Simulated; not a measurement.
# Cu2Ti4S8, PBE: a self-consistent calculation at fixed positions

Program: an electronic-structure code (development build), plane waves with its own PAW datasets. The cell is disordered. It was generated, and needn't be a real material.

## Input

Lengths are in Å, energies in eV and positions fractional. Keys for the starting density, mixing and convergence are left out.

```yaml
crystal:
  lattice:
    - [7.737788, -0.206232, 0.840943]
    - [-2.080411, 6.154311, -1.821338]
    - [0.221951, 0.046141, 5.457899]
  atoms:
    - { symbol: Cu, position: [0.729364, 0.569518, 0.777553] }
    - { symbol: Cu, position: [0.187352, 0.077264, 0.329781] }
    - { symbol: Ti, position: [0.274919, 0.339379, 0.838761] }
    - { symbol: Ti, position: [0.040719, 0.632373, 0.055232] }
    - { symbol: Ti, position: [0.322889, 0.573178, 0.403658] }
    - { symbol: Ti, position: [0.489619, 0.832601, 0.923447] }
    - { symbol: S, position: [0.827404, 0.912041, 0.604106] }
    - { symbol: S, position: [0.998357, 0.310412, 0.572379] }
    - { symbol: S, position: [0.742539, 0.214995, 0.844305] }
    - { symbol: S, position: [0.812652, 0.308886, 0.274125] }
    - { symbol: S, position: [0.487873, 0.249826, 0.108349] }
    - { symbol: S, position: [0.683759, 0.605745, 0.27981] }
    - { symbol: S, position: [0.529485, 0.206242, 0.508567] }
    - { symbol: S, position: [0.195792, 0.898548, 0.684168] }
kpoints:
  mp_grid: { grid: [3, 3, 4], shift: [0.5, 0.0, 0.5] }
magnetization:
  spin_polarized: false
scf:
  occupations: { method: fermi_dirac }
  lower_state_search: "off"
hamiltonian:
  pseudopotentials: { kind: paw }
  xc: pbe
basis:
  ecutwfc: 420
```

## Result

- Free energy: -30460.0048 eV per cell, -2175.7146 eV per atom (its zero depends on the PAW datasets)
- Energy extrapolated to zero smearing: -30459.7618 eV per cell
- Valence electrons: 134
- k-points at the start of the run: 18
- Spin: not polarised

Electrons near each atom are the smooth valence density's integral over a sphere (radii in Å: Cu 1.40, Ti 1.40, S 1.32). The spheres may overlap, only waves up to 11 Å⁻¹ are summed, and the values aren't ionic charges.

| Atom | Electrons |
|---|---|
| Cu 1 | 18.34 |
| Cu 2 | 18.36 |
| Ti 3 | 10.63 |
| Ti 4 | 10.50 |
| Ti 5 | 10.56 |
| Ti 6 | 10.48 |
| S 7 | 5.27 |
| S 8 | 5.43 |
| S 9 | 5.53 |
| S 10 | 5.40 |
| S 11 | 5.51 |
| S 12 | 5.32 |
| S 13 | 5.31 |
| S 14 | 5.18 |

Long-wave Fourier components of the smooth valence density, as its integral over the cell times exp(-iG·r), in electrons:

| h k l | d, Å | Re | Im |
|---|---|---|---|
| 1 0 0 | 7.254 | -3.45 | -7.66 |
| 0 1 0 | 6.112 | -14.0 | -3.16 |
| 1 -1 0 | 5.713 | 12.0 | -16.7 |
| 0 0 1 | 5.245 | 0.28 | 7.07 |
| 0 1 -1 | 4.556 | -1.42 | 23.5 |
| 1 -1 1 | 4.511 | -15.7 | -0.76 |
| 1 0 1 | 4.366 | -27.4 | 0.49 |
| 1 0 -1 | 4.143 | 16.6 | 15.5 |
| 1 1 0 | 4.052 | -7.56 | -20.1 |
| 2 -1 0 | 3.713 | 9.17 | -16.4 |
| 2 0 0 | 3.627 | -26.5 | -9.27 |
| 0 1 1 | 3.579 | -17.2 | -4.38 |
| 1 -1 -1 | 3.433 | -9.95 | -4.45 |
| 1 1 -1 | 3.426 | -15.1 | 14.8 |

This state isn't known to be the ground state.
